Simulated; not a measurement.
# RbCdB3, r2SCAN: a self-consistent calculation at fixed positions

Program: an electronic-structure code (development build), plane waves with its own PAW datasets. The cell is a known structure type with other elements put in, then strained and with its atoms displaced. It was generated, and needn't be a real material.

## Input

Lengths are in Å, energies in eV and positions fractional. Keys for the starting density, mixing and convergence are left out.

```yaml
crystal:
  lattice:
    - [4.34575, -0.014653, -0.052968]
    - [-0.014653, 4.440111, -0.008411]
    - [-0.052968, -0.008411, 4.415628]
  atoms:
    - { symbol: Rb, position: [0.958801, 0.021172, 0.983494] }
    - { symbol: Cd, position: [0.483718, 0.509545, 0.500489] }
    - { symbol: B, position: [0.9889, 0.482302, 0.484067] }
    - { symbol: B, position: [0.458873, 0.962531, 0.522098] }
    - { symbol: B, position: [0.510851, 0.504557, 0.01486] }
kpoints:
  mp_grid: { grid: [4, 4, 4], shift: [0.0, 0.0, 0.0] }
magnetization:
  spin_polarized: false
scf:
  occupations: { method: tetrahedron }
  lower_state_search: "off"
hamiltonian:
  pseudopotentials: { kind: paw }
  xc: r2scan
basis:
  ecutwfc: 500
```

## Result

- Free energy: -12004.6983 eV per cell, -2400.9397 eV per atom (its zero depends on the PAW datasets)
- Valence electrons: 38
- k-points at the start of the run: 36
- Spin: not polarised

Electrons near each atom are the smooth valence density's integral over a sphere (radii in Å: Rb 1.40, Cd 1.40, B 1.15). The spheres may overlap, only waves up to 11 Å⁻¹ are summed, and the values aren't ionic charges.

| Atom | Electrons |
|---|---|
| Rb 1 | 7.58 |
| Cd 2 | 19.49 |
| B 3 | 2.37 |
| B 4 | 2.40 |
| B 5 | 2.35 |

Long-wave Fourier components of the smooth valence density, as its integral over the cell times exp(-iG·r), in electrons:

| h k l | d, Å | Re | Im |
|---|---|---|---|
| 0 1 0 | 4.440 | -12.4 | 0.45 |
| 0 0 1 | 4.415 | -12.3 | 0.58 |
| 1 0 0 | 4.345 | -12.3 | -0.35 |
| 0 1 -1 | 3.137 | 16.8 | -2.39 |
| 1 0 -1 | 3.135 | 16.6 | 2.69 |
| 0 1 1 | 3.124 | 16.8 | -0.66 |
| 1 -1 0 | 3.116 | 16.3 | 3.85 |
| 1 1 0 | 3.095 | 16.8 | 0.09 |
| 1 0 1 | 3.060 | 16.3 | 3.00 |
| 1 -1 -1 | 2.563 | -5.93 | -1.01 |
| 1 1 -1 | 2.558 | -6.09 | 0.18 |
| 1 -1 1 | 2.528 | -6.19 | -0.59 |
| 1 1 1 | 2.511 | -6.12 | 0.64 |
| 0 2 0 | 2.220 | 14.3 | -1.54 |

This state isn't known to be the ground state.
